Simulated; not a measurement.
# ZrO2, PBE: a self-consistent calculation at fixed positions

Program: an electronic-structure code (development build), plane waves with its own PAW datasets. The cell is strained, with displaced atoms. It was generated, and needn't be a real material.

## Input

Lengths are in Å, energies in eV and positions fractional. Keys for the starting density, mixing and convergence are left out.

```yaml
crystal:
  lattice:
    - [0.020483, 2.575016, 2.588328]
    - [2.498148, 0.064732, 2.544079]
    - [2.561598, 2.594218, 0.001281]
  atoms:
    - { symbol: Zr, position: [0.972044, 0.995295, 0.02703] }
    - { symbol: O, position: [0.244348, 0.235771, 0.274625] }
    - { symbol: O, position: [0.779791, 0.691315, 0.75239] }
kpoints:
  mp_grid: { grid: [6, 6, 6], shift: [0.0, 0.5, 0.0] }
magnetization:
  spin_polarized: false
scf:
  occupations: { method: fermi_dirac }
  lower_state_search: "off"
hamiltonian:
  pseudopotentials: { kind: paw }
  xc: pbe
basis:
  ecutwfc: 420
```

## Result

- Free energy: -5323.5558 eV per cell, -1774.5186 eV per atom (its zero depends on the PAW datasets)
- Energy extrapolated to zero smearing: -5323.5558 eV per cell
- Valence electrons: 24
- k-points at the start of the run: 108
- Spin: not polarised

Electrons near each atom are the smooth valence density's integral over a sphere (radii in Å: Zr 1.40, O 0.95). The spheres may overlap, only waves up to 11 Å⁻¹ are summed, and the values aren't ionic charges.

| Atom | Electrons |
|---|---|
| Zr 1 | 10.27 |
| O 2 | 5.80 |
| O 3 | 5.82 |

Long-wave Fourier components of the smooth valence density, as its integral over the cell times exp(-iG·r), in electrons:

| h k l | d, Å | Re | Im |
|---|---|---|---|
| 1 1 1 | 2.972 | 6.70 | 0.27 |
| 0 0 1 | 2.971 | 5.10 | -0.93 |
| 1 0 0 | 2.940 | 6.65 | 0.91 |
| 0 1 0 | 2.873 | 4.37 | -0.11 |
| 1 1 0 | 2.565 | -3.33 | -0.26 |
| 1 0 1 | 2.551 | -3.21 | 1.34 |
| 0 1 1 | 2.518 | -3.09 | -1.81 |
| 2 1 1 | 1.825 | 7.91 | 0.51 |
| 1 1 2 | 1.823 | 7.85 | -0.43 |
| 1 0 -1 | 1.813 | 7.61 | 0.91 |
| 0 1 -1 | 1.792 | 7.30 | 2.09 |
| 1 2 1 | 1.782 | 7.19 | 1.63 |
| 1 -1 0 | 1.763 | 6.99 | -1.13 |
| 2 1 2 | 1.557 | 1.42 | 0.10 |

This state isn't known to be the ground state.
